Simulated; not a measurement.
# SiB, r2SCAN: a self-consistent calculation at fixed positions

Program: an electronic-structure code (development build), plane waves with its own PAW datasets. The system is an isolated atom, molecule or cluster in a periodic box.

## Input

Lengths are in Å, energies in eV and positions fractional. Keys for the starting density, mixing and convergence are left out.

```yaml
crystal:
  lattice:
    - [8.232466, 0.0, 0.0]
    - [0.0, 9.897968, 0.0]
    - [0.0, 0.0, 9.043679]
  atoms:
    - { symbol: Si, position: [0.489479555, 0.598266466, 0.532771575], spin: 0.5 }
    - { symbol: B, position: [0.510520445, 0.401733534, 0.467228425], spin: 0.5 }
kpoints:
  mp_grid: { grid: [1, 1, 1], shift: [0.0, 0.0, 0.0] }
magnetization:
  spin_polarized: true
scf:
  occupations: { method: gaussian, width: 0.0456 }
hamiltonian:
  pseudopotentials: { kind: paw }
  xc: r2scan
basis:
  ecutwfc: 500
```

## Result

- Free energy: -788.3457 eV per cell, -394.1729 eV per atom (its zero depends on the PAW datasets)
- Energy extrapolated to zero smearing: -788.3457 eV per cell
- Valence electrons: 7
- k-points at the start of the run: 1
- Spin: collinear
- Total spin moment of the cell: about 3.0 μB

Electrons near each atom are the smooth valence density's integral over a sphere (radii in Å: Si 1.40, B 1.15). The spheres may overlap, only waves up to 11 Å⁻¹ are summed, and the values aren't ionic charges. The spin moments are the program's own, from other spheres that don't overlap.

| Atom | Electrons | Spin moment, μB |
|---|---|---|
| Si 1 | 2.86 | 0.29 |
| B 2 | 2.18 | 0.66 |

Long-wave Fourier components of the smooth valence density, as its integral over the cell times exp(-iG·r), in electrons:

| h k l | d, Å | Re | Im |
|---|---|---|---|
| 0 1 0 | 9.898 | -5.09 | 0.40 |
| 0 0 1 | 9.044 | -6.01 | 0.14 |
| 1 0 0 | 8.232 | -5.97 | -0.04 |
| 0 1 1 | 6.676 | 3.72 | -0.35 |
| 0 1 -1 | 6.676 | 5.05 | -0.20 |
| 1 1 0 | 6.329 | 4.56 | -0.24 |
| 1 -1 0 | 6.329 | 4.15 | 0.29 |
| 1 0 1 | 6.088 | 5.22 | -0.06 |
| 1 0 -1 | 6.088 | 5.07 | 0.12 |
| 1 1 1 | 5.186 | -3.42 | 0.21 |
| 1 1 -1 | 5.186 | -4.46 | 0.11 |
| 1 -1 1 | 5.186 | -4.20 | -0.15 |
| 1 -1 -1 | 5.186 | -2.96 | -0.23 |
| 0 2 0 | 4.949 | 1.52 | -0.20 |

This state isn't known to be the ground state.
